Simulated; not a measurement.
# Eu2Tl2Bi2, PBE: a self-consistent calculation at fixed positions

Program: an electronic-structure code (development build), plane waves with its own PAW datasets. The cell is a known structure type with other elements put in, at an estimated volume. It was generated, and needn't be a real material.

## Input

Lengths are in Å, energies in eV and positions fractional. Keys for the starting density, mixing and convergence are left out.

```yaml
crystal:
  lattice:
    - [2.55209575, 4.42035697, 0.0]
    - [-2.55209575, 4.42035697, 0.0]
    - [0.0, 0.0, 9.2365101]
  atoms:
    - { symbol: Eu, position: [0.3333, 0.3334, 0.25] }
    - { symbol: Eu, position: [0.6666, 0.6667, 0.75] }
    - { symbol: Tl, position: [0.0, 0.0, 0.0] }
    - { symbol: Tl, position: [0.0, 0.0, 0.5] }
    - { symbol: Bi, position: [0.3333, 0.3334, 0.75] }
    - { symbol: Bi, position: [0.6666, 0.6667, 0.25] }
kpoints:
  mp_grid: { grid: [4, 4, 2], shift: [0.0, 0.0, 0.0] }
magnetization:
  spin_polarized: true
scf:
  occupations: { method: fermi_dirac }
hamiltonian:
  pseudopotentials: { kind: paw }
  xc: pbe
basis:
  ecutwfc: 420
```

## Result

- Free energy: -65215.5486 eV per cell, -10869.2581 eV per atom (its zero depends on the PAW datasets)
- Energy extrapolated to zero smearing: -65215.4714 eV per cell
- Valence electrons: 90
- k-points at the start of the run: 14
- Spin: collinear
- Total spin moment of the cell: about 13.8 μB

Electrons near each atom are the smooth valence density's integral over a sphere (radii in Å: Eu 1.40, Tl 1.40, Bi 1.40). The spheres may overlap, only waves up to 11 Å⁻¹ are summed, and the values aren't ionic charges. The spin moments are the program's own, from other spheres that don't overlap.

| Atom | Electrons | Spin moment, μB |
|---|---|---|
| Eu 1 | 14.88 | 6.71 |
| Eu 2 | 14.88 | 6.71 |
| Tl 3 | 11.20 | 0.04 |
| Tl 4 | 11.20 | 0.04 |
| Bi 5 | 13.04 | -0.03 |
| Bi 6 | 13.04 | -0.03 |

Long-wave Fourier components of the smooth valence density, as its integral over the cell times exp(-iG·r), in electrons:

| h k l | d, Å | Re | Im |
|---|---|---|---|
| 0 0 2 | 4.618 | -29.0 | 0.00 |
| 0 1 0 | 4.420 | -4.60 | 0.01 |
| 1 0 0 | 4.420 | -4.60 | -0.01 |
| 1 1 0 | 4.420 | -4.59 | 0.00 |
| 0 1 1 | 3.987 | -2.81 | 0.00 |
| 0 1 -1 | 3.987 | 2.81 | 0.00 |
| 1 0 1 | 3.987 | -2.81 | 0.00 |
| 1 0 -1 | 3.987 | 2.81 | 0.00 |
| 1 1 1 | 3.987 | 2.81 | 0.00 |
| 1 1 -1 | 3.987 | -2.81 | 0.00 |
| 0 1 2 | 3.193 | 33.4 | -0.01 |
| 0 1 -2 | 3.193 | 33.4 | -0.01 |
| 1 0 2 | 3.193 | 33.4 | 0.01 |
| 1 0 -2 | 3.193 | 33.4 | 0.01 |

This state isn't known to be the ground state.
